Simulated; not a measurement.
# Sr2Cl4O8, a composed functional: a self-consistent calculation at fixed positions

Program: an electronic-structure code (development build), plane waves with its own PAW datasets. The cell is strained, with displaced atoms. It was generated, and needn't be a real material.

## Input

Lengths are in Å, energies in eV and positions fractional. Keys for the starting density, mixing and convergence are left out.

```yaml
crystal:
  lattice:
    - [6.092258, 0.036396, -0.003624]
    - [3.007322, -6.376085, 0.045401]
    - [0.003624, 0.044271, -6.032855]
  atoms:
    - { symbol: Sr, position: [0.247219, 0.470465, 0.76486] }
    - { symbol: Sr, position: [0.766938, 0.502312, 0.249161] }
    - { symbol: Cl, position: [0.590087, 0.828074, 0.745326] }
    - { symbol: Cl, position: [0.937154, 0.166953, 0.747609] }
    - { symbol: Cl, position: [0.376424, 0.151412, 0.22423] }
    - { symbol: Cl, position: [0.090047, 0.861538, 0.223604] }
    - { symbol: O, position: [0.501824, 0.696918, 0.920612] }
    - { symbol: O, position: [0.043869, 0.24258, 0.912557] }
    - { symbol: O, position: [0.659263, 0.28605, 0.622862] }
    - { symbol: O, position: [0.791817, 0.708289, 0.585493] }
    - { symbol: O, position: [0.486935, 0.320548, 0.101261] }
    - { symbol: O, position: [0.955702, 0.753232, 0.108245] }
    - { symbol: O, position: [0.285706, 0.718568, 0.412701] }
    - { symbol: O, position: [0.159489, 0.273838, 0.383553] }
kpoints:
  mp_grid: { grid: [3, 3, 3], shift: [0.5, 0.5, 0.0] }
magnetization:
  spin_polarized: false
scf:
  occupations: { method: cold, width: 0.0202 }
  lower_state_search: "off"
hamiltonian:
  pseudopotentials: { kind: paw }
  xc: { exchange: slater, correlation: pbe }
basis:
  ecutwfc: 420
```

## Result

- Free energy: -15275.6710 eV per cell, -1091.1194 eV per atom (its zero depends on the PAW datasets)
- Energy extrapolated to zero smearing: -15275.6710 eV per cell
- Valence electrons: 96
- k-points at the start of the run: 14
- Spin: not polarised

Electrons near each atom are the smooth valence density's integral over a sphere (radii in Å: Sr 1.40, Cl 1.28, O 0.95). The spheres may overlap, only waves up to 11 Å⁻¹ are summed, and the values aren't ionic charges.

| Atom | Electrons |
|---|---|
| Sr 1 | 8.02 |
| Sr 2 | 8.04 |
| Cl 3 | 7.40 |
| Cl 4 | 7.70 |
| Cl 5 | 6.90 |
| Cl 6 | 7.36 |
| O 7 | 5.61 |
| O 8 | 5.99 |
| O 9 | 5.54 |
| O 10 | 5.82 |
| O 11 | 5.50 |
| O 12 | 5.81 |
| O 13 | 5.58 |
| O 14 | 5.73 |

Long-wave Fourier components of the smooth valence density, as its integral over the cell times exp(-iG·r), in electrons:

| h k l | d, Å | Re | Im |
|---|---|---|---|
| 0 1 0 | 6.393 | -11.6 | -1.36 |
| 0 0 1 | 6.032 | 3.09 | -1.04 |
| 1 0 0 | 5.526 | 1.73 | -2.16 |
| 1 1 0 | 5.474 | -1.58 | -4.07 |
| 0 1 -1 | 4.420 | -1.39 | -0.41 |
| 0 1 1 | 4.356 | 2.69 | -2.03 |
| 1 0 1 | 4.090 | -7.61 | -5.05 |
| 1 1 -1 | 4.065 | -2.15 | 0.27 |
| 1 0 -1 | 4.060 | 6.14 | 1.39 |
| 1 1 1 | 4.043 | 3.67 | 1.09 |
| 1 -1 0 | 3.512 | 9.35 | -0.29 |
| 1 2 0 | 3.473 | -0.23 | -1.23 |
| 0 2 0 | 3.197 | -27.8 | 1.49 |
| 1 -1 1 | 3.052 | -19.7 | 0.48 |

This state isn't known to be the ground state.
